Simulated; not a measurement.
# ThSe, LDA with spin-orbit coupling: a self-consistent calculation at fixed positions

Program: an electronic-structure code (development build), plane waves with its own PAW datasets. The cell is a known structure type with other elements put in, then strained and with its atoms displaced. It was generated, and needn't be a real material.

## Input

Lengths are in Å, energies in eV and positions fractional. Keys for the starting density, mixing and convergence are left out.

```yaml
crystal:
  lattice:
    - [0.047432, 3.05249, 3.080869]
    - [3.096969, 0.030206, 3.098094]
    - [3.071067, 3.043814, 0.056108]
  atoms:
    - { symbol: Th, position: [0.53402, 0.538535, 0.503242] }
    - { symbol: Se, position: [0.971011, 0.974308, 0.013222] }
kpoints:
  mp_grid: { grid: [5, 5, 5], shift: [0.5, 0.5, 0.5] }
magnetization:
  noncollinear: true
  spin_orbit: true
scf:
  occupations: { method: fermi_dirac }
hamiltonian:
  pseudopotentials: { kind: paw_fr }
  xc: lda
basis:
  ecutwfc: 420
```

## Result

- Free energy: -18328.1263 eV per cell, -9164.0632 eV per atom (its zero depends on the PAW datasets)
- Energy extrapolated to zero smearing: -18328.0941 eV per cell
- Valence electrons: 28
- k-points at the start of the run: 63
- Spin: spinor wavefunctions, with every site's spin moment under 0.01 μB

Electrons near each atom are the smooth valence density's integral over a sphere (radii in Å: Th 1.40, Se 1.40). The spheres may overlap, only waves up to 11 Å⁻¹ are summed, and the values aren't ionic charges.

| Atom | Electrons |
|---|---|
| Th 1 | 8.58 |
| Se 2 | 15.27 |

Long-wave Fourier components of the smooth valence density, as the integral over the cell of the density times exp(-iG·r), in electrons:

| h k l | d, Å | Re | Im |
|---|---|---|---|
| 1 1 1 | 3.575 | 7.04 | 5.56 |
| 0 1 0 | 3.528 | 6.89 | 3.19 |
| 1 0 0 | 3.502 | 6.83 | 3.28 |
| 0 0 1 | 3.489 | 6.89 | -0.90 |
| 1 1 0 | 3.061 | 13.9 | 1.96 |
| 0 1 1 | 3.060 | 14.8 | -0.17 |
| 1 0 1 | 3.033 | 14.7 | 0.18 |
| 1 2 1 | 2.190 | 8.98 | 2.44 |
| 2 1 1 | 2.168 | 8.81 | 2.64 |
| 1 1 2 | 2.161 | 9.67 | 0.76 |
| 1 -1 0 | 2.147 | 9.88 | 0.22 |
| 0 1 -1 | 2.141 | 9.50 | 1.70 |
| 1 0 -1 | 2.138 | 9.46 | 1.91 |
| 2 2 1 | 1.864 | 5.45 | 4.69 |

This state isn't known to be the ground state.
